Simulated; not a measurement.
# Zn6As4, r2SCAN: a self-consistent calculation at fixed positions

Program: an electronic-structure code (development build), plane waves with its own PAW datasets. The cell is a known structure type with other elements put in, at an estimated volume. It was generated, and needn't be a real material.

## Input

Lengths are in Å, energies in eV and positions fractional. Keys for the starting density, mixing and convergence are left out.

```yaml
crystal:
  lattice:
    - [5.781448, 0.0, 0.0]
    - [0.0, 5.781448, 0.0]
    - [0.0, 0.0, 5.781448]
  atoms:
    - { symbol: Zn, position: [0.0, 0.5, 0.5] }
    - { symbol: Zn, position: [0.0, 0.5, 0.0] }
    - { symbol: Zn, position: [0.5, 0.0, 0.5] }
    - { symbol: Zn, position: [0.0, 0.0, 0.5] }
    - { symbol: Zn, position: [0.5, 0.0, 0.0] }
    - { symbol: Zn, position: [0.5, 0.5, 0.0] }
    - { symbol: As, position: [0.25, 0.25, 0.25] }
    - { symbol: As, position: [0.25, 0.75, 0.75] }
    - { symbol: As, position: [0.75, 0.75, 0.25] }
    - { symbol: As, position: [0.75, 0.25, 0.75] }
kpoints:
  mp_grid: { grid: [3, 3, 3], shift: [0.0, 0.0, 0.0] }
magnetization:
  spin_polarized: false
scf:
  occupations: { method: gaussian, width: 0.0187 }
  lower_state_search: "off"
hamiltonian:
  pseudopotentials: { kind: paw }
  xc: r2scan
basis:
  ecutwfc: 500
```

## Result

- Free energy: -39412.6370 eV per cell, -3941.2637 eV per atom (its zero depends on the PAW datasets)
- Energy extrapolated to zero smearing: -39412.6365 eV per cell
- Valence electrons: 132
- k-points at the start of the run: 4
- Spin: not polarised

Electrons near each atom are the smooth valence density's integral over a sphere (radii in Å: Zn 1.40, As 1.40). The spheres may overlap, only waves up to 11 Å⁻¹ are summed, and the values aren't ionic charges.

| Atom | Electrons |
|---|---|
| Zn 1 | 11.27 |
| Zn 2 | 11.27 |
| Zn 3 | 11.27 |
| Zn 4 | 11.27 |
| Zn 5 | 11.27 |
| Zn 6 | 11.27 |
| As 7 | 14.28 |
| As 8 | 14.28 |
| As 9 | 14.28 |
| As 10 | 14.28 |

Long-wave Fourier components of the smooth valence density, as the integral over the cell of the density times exp(-iG·r), in electrons:

| h k l | d, Å | Re | Im |
|---|---|---|---|
| 0 1 1 | 4.088 | -19.1 | 0.00 |
| 0 1 -1 | 4.088 | -19.1 | 0.00 |
| 1 0 1 | 4.088 | -19.1 | 0.00 |
| 1 0 -1 | 4.088 | -19.1 | 0.00 |
| 1 1 0 | 4.088 | -19.1 | 0.00 |
| 1 -1 0 | 4.088 | -19.1 | 0.00 |
| 1 1 1 | 3.338 | 0.00 | 43.2 |
| 1 1 -1 | 3.338 | 0.00 | -43.2 |
| 1 -1 1 | 3.338 | 0.00 | -43.2 |
| 1 -1 -1 | 3.338 | 0.00 | 43.2 |
| 0 0 2 | 2.891 | 10.2 | 0.00 |
| 0 2 0 | 2.891 | 10.2 | 0.00 |
| 2 0 0 | 2.891 | 10.2 | 0.00 |
| 1 2 1 | 2.360 | -14.5 | 0.00 |

This state isn't known to be the ground state.
